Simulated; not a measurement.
# F6CaYCs2, r2SCAN: a self-consistent calculation at fixed positions

Program: an electronic-structure code (development build), plane waves with its own PAW datasets. The cell is a known structure type with other elements put in, at an estimated volume. It was generated, and needn't be a real material.

## Input

Lengths are in Å, energies in eV and positions fractional. Keys for the starting density, mixing and convergence are left out.

```yaml
crystal:
  lattice:
    - [0.0, 4.597944, 4.597944]
    - [4.597944, 0.0, 4.597944]
    - [4.597944, 4.597944, 0.0]
  atoms:
    - { symbol: F, position: [0.775, 0.225, 0.225] }
    - { symbol: F, position: [0.225, 0.775, 0.225] }
    - { symbol: F, position: [0.225, 0.775, 0.775] }
    - { symbol: F, position: [0.775, 0.225, 0.775] }
    - { symbol: F, position: [0.225, 0.225, 0.775] }
    - { symbol: F, position: [0.775, 0.775, 0.225] }
    - { symbol: Ca, position: [0.5, 0.5, 0.5] }
    - { symbol: "Y", position: [0.0, 0.0, 0.0] }
    - { symbol: Cs, position: [0.25, 0.25, 0.25] }
    - { symbol: Cs, position: [0.75, 0.75, 0.75] }
kpoints:
  mp_grid: { grid: [4, 4, 4], shift: [0.0, 0.0, 0.0] }
magnetization:
  spin_polarized: false
scf:
  occupations: { method: fermi_dirac }
  lower_state_search: "off"
hamiltonian:
  pseudopotentials: { kind: paw }
  xc: r2scan
basis:
  ecutwfc: 500
```

## Result

- Free energy: -21928.0997 eV per cell, -2192.8100 eV per atom (its zero depends on the PAW datasets)
- Energy extrapolated to zero smearing: -21928.0186 eV per cell
- Valence electrons: 81
- k-points at the start of the run: 8
- Spin: not polarised

Electrons near each atom are the smooth valence density's integral over a sphere (radii in Å: F 0.96, Ca 1.40, Y 1.40, Cs 1.40). The spheres may overlap, only waves up to 11 Å⁻¹ are summed, and the values aren't ionic charges.

| Atom | Electrons |
|---|---|
| F 1 | 6.76 |
| F 2 | 6.76 |
| F 3 | 6.76 |
| F 4 | 6.76 |
| F 5 | 6.76 |
| F 6 | 6.76 |
| Ca 7 | 8.37 |
| Y 8 | 9.50 |
| Cs 9 | 6.69 |
| Cs 10 | 6.69 |

Long-wave Fourier components of the smooth valence density, as its integral over the cell times exp(-iG·r), in electrons:

| h k l | d, Å | Re | Im |
|---|---|---|---|
| 0 0 1 | 5.309 | 6.55 | 0.00 |
| 0 1 0 | 5.309 | 6.55 | 0.00 |
| 1 0 0 | 5.309 | 6.55 | 0.00 |
| 1 1 1 | 5.309 | 6.55 | 0.00 |
| 0 1 1 | 4.598 | 17.6 | 0.00 |
| 1 0 1 | 4.598 | 17.6 | 0.00 |
| 1 1 0 | 4.598 | 17.6 | 0.00 |
| 0 1 -1 | 3.251 | 8.22 | 0.00 |
| 1 0 -1 | 3.251 | 8.22 | 0.00 |
| 1 1 2 | 3.251 | 8.22 | 0.00 |
| 1 2 1 | 3.251 | 8.22 | 0.00 |
| 1 -1 0 | 3.251 | 8.22 | 0.00 |
| 2 1 1 | 3.251 | 8.22 | 0.00 |
| 0 1 2 | 2.773 | -1.91 | 0.00 |

This state isn't known to be the ground state.
